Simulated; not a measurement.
# NS2Cl6Sb, BLYP: a self-consistent calculation at fixed positions

Program: an electronic-structure code (development build), plane waves with its own PAW datasets. The cell matches entry 4344270 of the Crystallography Open Database, at 0.980 times its volume per atom.

## Input

Lengths are in Å, energies in eV and positions fractional. Keys for the starting density, mixing and convergence are left out.

```yaml
crystal:
  lattice:
    - [0.0, 0.0, 7.022223]
    - [4.61808, -3.96105, 3.511112]
    - [4.61808, 3.96105, -3.511112]
  atoms:
    - { symbol: "N", position: [0.0, 0.5, 0.5] }
    - { symbol: S, position: [0.1834, 0.3166, 0.6834] }
    - { symbol: S, position: [0.8166, 0.6834, 0.3166] }
    - { symbol: Cl, position: [0.2947, 0.7053, 0.2947] }
    - { symbol: Cl, position: [0.7053, 0.2947, 0.7053] }
    - { symbol: Sb, position: [0.0, 0.0, 0.0] }
    - { symbol: Cl, position: [0.2389, 0.1778, 0.1778] }
    - { symbol: Cl, position: [0.2389, 0.8222, 0.8222] }
    - { symbol: Cl, position: [0.7611, 0.1778, 0.1778] }
    - { symbol: Cl, position: [0.7611, 0.8222, 0.8222] }
kpoints:
  mp_grid: { grid: [4, 3, 3], shift: [0.0, 0.0, 0.0] }
magnetization:
  spin_polarized: false
scf:
  occupations: { method: fermi_dirac }
  lower_state_search: "off"
hamiltonian:
  pseudopotentials: { kind: paw }
  xc: blyp
basis:
  ecutwfc: 420
```

## Result

- Free energy: -15209.6321 eV per cell, -1520.9632 eV per atom (its zero depends on the PAW datasets)
- Energy extrapolated to zero smearing: -15209.6321 eV per cell
- Valence electrons: 74
- k-points at the start of the run: 14
- Spin: not polarised

Electrons near each atom are the smooth valence density's integral over a sphere (radii in Å: N 1.02, S 1.32, Cl 1.28, Sb 1.40). The spheres may overlap, only waves up to 11 Å⁻¹ are summed, and the values aren't ionic charges.

| Atom | Electrons |
|---|---|
| N 1 | 5.58 |
| S 2 | 5.99 |
| S 3 | 5.99 |
| Cl 4 | 6.24 |
| Cl 5 | 6.24 |
| Sb 6 | 13.38 |
| Cl 7 | 6.24 |
| Cl 8 | 6.24 |
| Cl 9 | 6.24 |
| Cl 10 | 6.24 |

Long-wave Fourier components of the smooth valence density, as its integral over the cell times exp(-iG·r), in electrons:

| h k l | d, Å | Re | Im |
|---|---|---|---|
| 0 0 1 | 6.013 | 11.4 | 0.00 |
| 0 1 0 | 6.013 | 11.4 | 0.00 |
| 1 0 -1 | 5.590 | 11.1 | 0.00 |
| 1 1 0 | 5.590 | 11.1 | 0.00 |
| 1 1 -1 | 5.255 | 18.3 | 0.00 |
| 1 0 0 | 5.255 | 18.3 | 0.00 |
| 0 1 1 | 4.618 | 20.9 | 0.00 |
| 0 1 -1 | 3.961 | 20.2 | 0.00 |
| 2 1 -1 | 3.511 | 11.0 | 0.00 |
| 1 0 -2 | 3.469 | 12.7 | 0.00 |
| 1 2 0 | 3.469 | 12.7 | 0.00 |
| 1 1 1 | 3.469 | 12.7 | 0.00 |
| 1 -1 -1 | 3.469 | 12.7 | 0.00 |
| 1 1 -2 | 3.232 | 3.22 | 0.00 |

This state isn't known to be the ground state.
